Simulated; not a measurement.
# Cs2NaVO6, r2SCAN +U: a self-consistent calculation at fixed positions

Program: an electronic-structure code (development build), plane waves with its own PAW datasets. The cell is a slab in vacuum. It was generated, and needn't be a real material.

## Input

Lengths are in Å, energies in eV and positions fractional. Keys for the starting density, mixing and convergence are left out.

```yaml
crystal:
  lattice:
    - [6.390762, 0.0, 0.0]
    - [3.096639, -5.500675, 0.0]
    - [0.0, 0.0, 21.3391125]
  atoms:
    - { symbol: Cs, position: [0.254953, 0.24258, 0.41524003] }
    - { symbol: Cs, position: [0.532323, 0.558976, 0.53216211] }
    - { symbol: Na, position: [0.173558, 0.251879, 0.60167041] }
    - { symbol: V, position: [0.884799, 0.883388, 0.48225017] }
    - { symbol: O, position: [0.002138, 0.551886, 0.52904795] }
    - { symbol: O, position: [0.542372, 0.06007, 0.52291017] }
    - { symbol: O, position: [0.713009, 0.184016, 0.42533953] }
    - { symbol: O, position: [0.174545, 0.759547, 0.39832959] }
    - { symbol: O, position: [0.68973, 0.72248, 0.42429232] }
    - { symbol: O, position: [0.999136, 0.049726, 0.53993415] }
kpoints:
  mp_grid: { grid: [3, 3, 1], shift: [0.5, 0.5, 0.0] }
magnetization:
  spin_polarized: true
scf:
  occupations: { method: fermi_dirac }
hamiltonian:
  pseudopotentials: { kind: paw }
  xc: r2scan
  hubbard:
    projectors: all-electron-ortho-atomic
    sites: [{ species: V, l: d, u_eff: 2.5 }]
efield:
  axis: 3
  dipole_correction: true
  amplitude: 0.16
basis:
  ecutwfc: 500
```

## Result

- Free energy: -19179.3541 eV per cell, -1917.9354 eV per atom (its zero depends on the PAW datasets)
- Energy extrapolated to zero smearing: -19179.3340 eV per cell
- Valence electrons: 76
- k-points at the start of the run: 5
- Spin: collinear
- Total spin moment of the cell: about 4.0 μB

Electrons near each atom are the smooth valence density's integral over a sphere (radii in Å: Cs 1.40, Na 1.40, V 1.40, O 0.95). The spheres may overlap, only waves up to 11 Å⁻¹ are summed, and the values aren't ionic charges. The spin moments are the program's own, from other spheres that don't overlap.

| Atom | Electrons | Spin moment, μB |
|---|---|---|
| Cs 1 | 6.70 | 0.03 |
| Cs 2 | 6.69 | 0.02 |
| Na 3 | 8.21 | 0.00 |
| V 4 | 12.02 | -1.23 |
| O 5 | 5.48 | 0.55 |
| O 6 | 5.41 | 0.81 |
| O 7 | 5.36 | 0.93 |
| O 8 | 5.25 | 1.19 |
| O 9 | 5.29 | 1.15 |
| O 10 | 5.48 | 0.51 |

Eigenvalues of the Hubbard occupation matrices (spin up; spin down):

- V 4 3d: 0.07 0.07 0.12 0.20 0.24; 0.34 0.39 0.43 0.56 0.70

Long-wave Fourier components of the smooth valence density, as its integral over the cell times exp(-iG·r), in electrons:

| h k l | d, Å | Re | Im |
|---|---|---|---|
| 0 0 1 | 21.339 | -69.2 | -4.61 |
| 0 0 2 | 10.670 | 51.2 | 7.07 |
| 0 0 3 | 7.113 | -28.4 | -6.30 |
| 1 0 0 | 5.569 | 10.7 | 2.40 |
| 0 1 0 | 5.501 | 9.29 | -0.54 |
| 1 1 0 | 5.483 | -6.27 | 9.97 |
| 1 0 1 | 5.388 | -6.51 | -2.43 |
| 1 0 -1 | 5.388 | -12.9 | -6.20 |
| 0 0 4 | 5.335 | 7.94 | 2.63 |
| 0 1 1 | 5.327 | -3.25 | -2.43 |
| 0 1 -1 | 5.327 | -14.7 | 1.23 |
| 1 1 1 | 5.310 | 10.1 | -13.4 |
| 1 1 -1 | 5.310 | 0.26 | -6.79 |
| 1 0 2 | 4.937 | 1.34 | 5.83 |

This state isn't known to be the ground state.
